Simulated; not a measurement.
# BrH3CaBa, PBE: a self-consistent calculation at fixed positions

Program: an electronic-structure code (development build), plane waves with its own PAW datasets. The cell is a crystal's, with a point defect. It was generated, and needn't be a real material.

## Input

Lengths are in Å, energies in eV and positions fractional. Keys for the starting density, mixing and convergence are left out.

```yaml
crystal:
  lattice:
    - [2.122827, 3.747475, -0.028588]
    - [-2.152955, 3.76487, -0.009716]
    - [-0.032002, -0.037502, 7.233241]
  atoms:
    - { symbol: Br, position: [0.007901, 0.952866, 0.513854] }
    - { symbol: H, position: [0.300372, 0.394565, 0.12769] }
    - { symbol: H, position: [0.642187, 0.693025, 0.85573] }
    - { symbol: H, position: [0.997174, 0.03041, 0.00958] }
    - { symbol: Ca, position: [0.306387, 0.335673, 0.797939] }
    - { symbol: Ba, position: [0.684259, 0.677388, 0.164499] }
kpoints:
  mp_grid: { grid: [5, 5, 3], shift: [0.5, 0.5, 0.0] }
magnetization:
  spin_polarized: false
scf:
  occupations: { method: fermi_dirac }
  lower_state_search: "off"
hamiltonian:
  pseudopotentials: { kind: paw }
  xc: pbe
basis:
  ecutwfc: 420
```

## Result

- Free energy: -10602.2405 eV per cell, -1767.0401 eV per atom (its zero depends on the PAW datasets)
- Energy extrapolated to zero smearing: -10602.2405 eV per cell
- Valence electrons: 30
- k-points at the start of the run: 38
- Spin: not polarised

Electrons near each atom are the smooth valence density's integral over a sphere (radii in Å: Br 1.40, H 0.66, Ca 1.40, Ba 1.40). The spheres may overlap, only waves up to 11 Å⁻¹ are summed, and the values aren't ionic charges.

| Atom | Electrons |
|---|---|
| Br 1 | 6.10 |
| H 2 | 0.67 |
| H 3 | 0.66 |
| H 4 | 0.61 |
| Ca 5 | 8.31 |
| Ba 6 | 7.44 |

Long-wave Fourier components of the smooth valence density, as its integral over the cell times exp(-iG·r), in electrons:

| h k l | d, Å | Re | Im |
|---|---|---|---|
| 0 0 1 | 7.233 | 3.04 | 1.92 |
| 1 1 0 | 3.756 | -3.21 | 2.29 |
| 0 1 0 | 3.729 | -1.78 | 0.05 |
| 1 0 0 | 3.703 | -0.17 | -2.04 |
| 0 0 2 | 3.616 | -3.01 | -1.27 |
| 1 1 -1 | 3.348 | 0.61 | 0.14 |
| 1 1 1 | 3.319 | -11.5 | -2.28 |
| 0 1 1 | 3.318 | 2.03 | -1.65 |
| 1 0 -1 | 3.313 | -12.0 | 0.76 |
| 0 1 -1 | 3.311 | -11.8 | 0.15 |
| 1 0 1 | 3.279 | 2.93 | -0.35 |
| 1 1 -2 | 2.619 | 8.77 | -0.82 |
| 1 0 -2 | 2.604 | 1.36 | 3.15 |
| 0 1 2 | 2.599 | 8.73 | 2.10 |

This state isn't known to be the ground state.
